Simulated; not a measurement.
# Lu8Ge4, r2SCAN: a self-consistent calculation at fixed positions

Program: an electronic-structure code (development build), plane waves with its own PAW datasets. The cell is a known structure type with other elements put in, at an estimated volume. It was generated, and needn't be a real material.

## Input

Lengths are in Å, energies in eV and positions fractional. Keys for the starting density, mixing and convergence are left out.

```yaml
crystal:
  lattice:
    - [7.272584, 0.0, 0.0]
    - [0.0, 4.692198, 0.0]
    - [0.0, 0.0, 8.702332]
  atoms:
    - { symbol: Lu, position: [0.0196, 0.25, 0.6863] }
    - { symbol: Lu, position: [0.4804, 0.75, 0.1863] }
    - { symbol: Lu, position: [0.5196, 0.25, 0.8137] }
    - { symbol: Lu, position: [0.9804, 0.75, 0.3137] }
    - { symbol: Ge, position: [0.247, 0.25, 0.404] }
    - { symbol: Ge, position: [0.253, 0.75, 0.904] }
    - { symbol: Ge, position: [0.747, 0.25, 0.096] }
    - { symbol: Ge, position: [0.753, 0.75, 0.596] }
    - { symbol: Lu, position: [0.1545, 0.25, 0.0791] }
    - { symbol: Lu, position: [0.3455, 0.75, 0.5791] }
    - { symbol: Lu, position: [0.6545, 0.25, 0.4209] }
    - { symbol: Lu, position: [0.8455, 0.75, 0.9209] }
kpoints:
  mp_grid: { grid: [3, 4, 2], shift: [0.5, 0.0, 0.5] }
magnetization:
  spin_polarized: false
scf:
  occupations: { method: fermi_dirac }
  lower_state_search: "off"
hamiltonian:
  pseudopotentials: { kind: paw }
  xc: r2scan
basis:
  ecutwfc: 500
```

## Result

- Free energy: -135167.8119 eV per cell, -11263.9843 eV per atom (its zero depends on the PAW datasets)
- Energy extrapolated to zero smearing: -135167.5811 eV per cell
- Valence electrons: 256
- k-points at the start of the run: 6
- Spin: not polarised

Electrons near each atom are the smooth valence density's integral over a sphere (radii in Å: Lu 1.40, Ge 1.40). The spheres may overlap, only waves up to 11 Å⁻¹ are summed, and the values aren't ionic charges.

| Atom | Electrons |
|---|---|
| Lu 1 | 22.76 |
| Lu 2 | 22.76 |
| Lu 3 | 22.76 |
| Lu 4 | 22.76 |
| Ge 5 | 13.06 |
| Ge 6 | 13.06 |
| Ge 7 | 13.06 |
| Ge 8 | 13.06 |
| Lu 9 | 22.88 |
| Lu 10 | 22.88 |
| Lu 11 | 22.88 |
| Lu 12 | 22.88 |

Long-wave Fourier components of the smooth valence density, as its integral over the cell times exp(-iG·r), in electrons:

| h k l | d, Å | Re | Im |
|---|---|---|---|
| 1 0 1 | 5.580 | 8.90 | 0.00 |
| 1 0 -1 | 5.580 | 8.90 | 0.00 |
| 0 0 2 | 4.351 | 4.43 | 0.00 |
| 0 1 1 | 4.130 | 9.69 | 0.00 |
| 0 1 -1 | 4.130 | -9.69 | 0.00 |
| 1 0 2 | 3.734 | -19.1 | 0.00 |
| 1 0 -2 | 3.734 | 19.1 | 0.00 |
| 2 0 0 | 3.636 | 3.01 | 0.00 |
| 1 1 1 | 3.591 | -15.7 | 0.00 |
| 1 1 -1 | 3.591 | -15.7 | 0.00 |
| 1 -1 1 | 3.591 | 15.7 | 0.00 |
| 1 -1 -1 | 3.591 | 15.7 | 0.00 |
| 2 0 1 | 3.355 | -17.1 | 0.00 |
| 2 0 -1 | 3.355 | 17.1 | 0.00 |

This state isn't known to be the ground state.
